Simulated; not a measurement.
# Ga4O6, LDA: a self-consistent calculation at fixed positions

Program: an electronic-structure code (development build), plane waves with its own PAW datasets. The cell is strained, with displaced atoms. It was generated, and needn't be a real material.

## Input

Lengths are in Å, energies in eV and positions fractional. Keys for the starting density, mixing and convergence are left out.

```yaml
crystal:
  lattice:
    - [0.009043, 3.114435, 0.000772]
    - [6.243526, -1.539035, -0.023492]
    - [1.439302, 0.002695, -5.739316]
  atoms:
    - { symbol: Ga, position: [0.158246, 0.162753, 0.222517] }
    - { symbol: Ga, position: [0.940427, 0.775859, 0.778956] }
    - { symbol: Ga, position: [0.655601, 0.328955, 0.704603] }
    - { symbol: Ga, position: [0.340045, 0.673333, 0.351582] }
    - { symbol: O, position: [0.15913, 0.328237, 0.896728] }
    - { symbol: O, position: [0.873126, 0.693383, 0.070517] }
    - { symbol: O, position: [0.19961, 0.342258, 0.423456] }
    - { symbol: O, position: [0.854306, 0.614834, 0.586727] }
    - { symbol: O, position: [0.487935, 0.013657, 0.7436] }
    - { symbol: O, position: [0.548463, 0.018035, 0.253345] }
kpoints:
  mp_grid: { grid: [6, 3, 3], shift: [0.5, 0.5, 0.5] }
magnetization:
  spin_polarized: false
scf:
  occupations: { method: fermi_dirac }
  lower_state_search: "off"
hamiltonian:
  pseudopotentials: { kind: paw }
  xc: lda
basis:
  ecutwfc: 420
```

## Result

- Free energy: -18159.7149 eV per cell, -1815.9715 eV per atom (its zero depends on the PAW datasets)
- Energy extrapolated to zero smearing: -18159.7146 eV per cell
- Valence electrons: 88
- k-points at the start of the run: 27
- Spin: not polarised

Electrons near each atom are the smooth valence density's integral over a sphere (radii in Å: Ga 1.40, O 0.95). The spheres may overlap, only waves up to 11 Å⁻¹ are summed, and the values aren't ionic charges.

| Atom | Electrons |
|---|---|
| Ga 1 | 13.50 |
| Ga 2 | 13.64 |
| Ga 3 | 13.26 |
| Ga 4 | 12.27 |
| O 5 | 5.70 |
| O 6 | 5.69 |
| O 7 | 5.68 |
| O 8 | 5.92 |
| O 9 | 5.60 |
| O 10 | 5.79 |

Long-wave Fourier components of the smooth valence density, as its integral over the cell times exp(-iG·r), in electrons:

| h k l | d, Å | Re | Im |
|---|---|---|---|
| 0 1 0 | 6.055 | -3.57 | -0.30 |
| 0 0 1 | 5.734 | -6.32 | 3.07 |
| 0 1 1 | 4.796 | 5.98 | -6.80 |
| 0 1 -1 | 3.729 | 8.61 | 4.90 |
| 0 2 0 | 3.027 | -20.8 | -6.24 |
| 1 0 0 | 3.020 | 4.32 | -4.67 |
| 1 -1 0 | 3.012 | 3.23 | -8.61 |
| 0 2 1 | 3.000 | -25.4 | -1.82 |
| 0 1 2 | 2.881 | -18.7 | 2.17 |
| 0 0 2 | 2.867 | -26.4 | 4.14 |
| 1 0 1 | 2.742 | -13.6 | 5.24 |
| 1 -1 -1 | 2.737 | -15.1 | 1.69 |
| 1 0 -1 | 2.607 | 28.3 | -0.86 |
| 1 -1 1 | 2.601 | 28.1 | -8.15 |

This state isn't known to be the ground state.
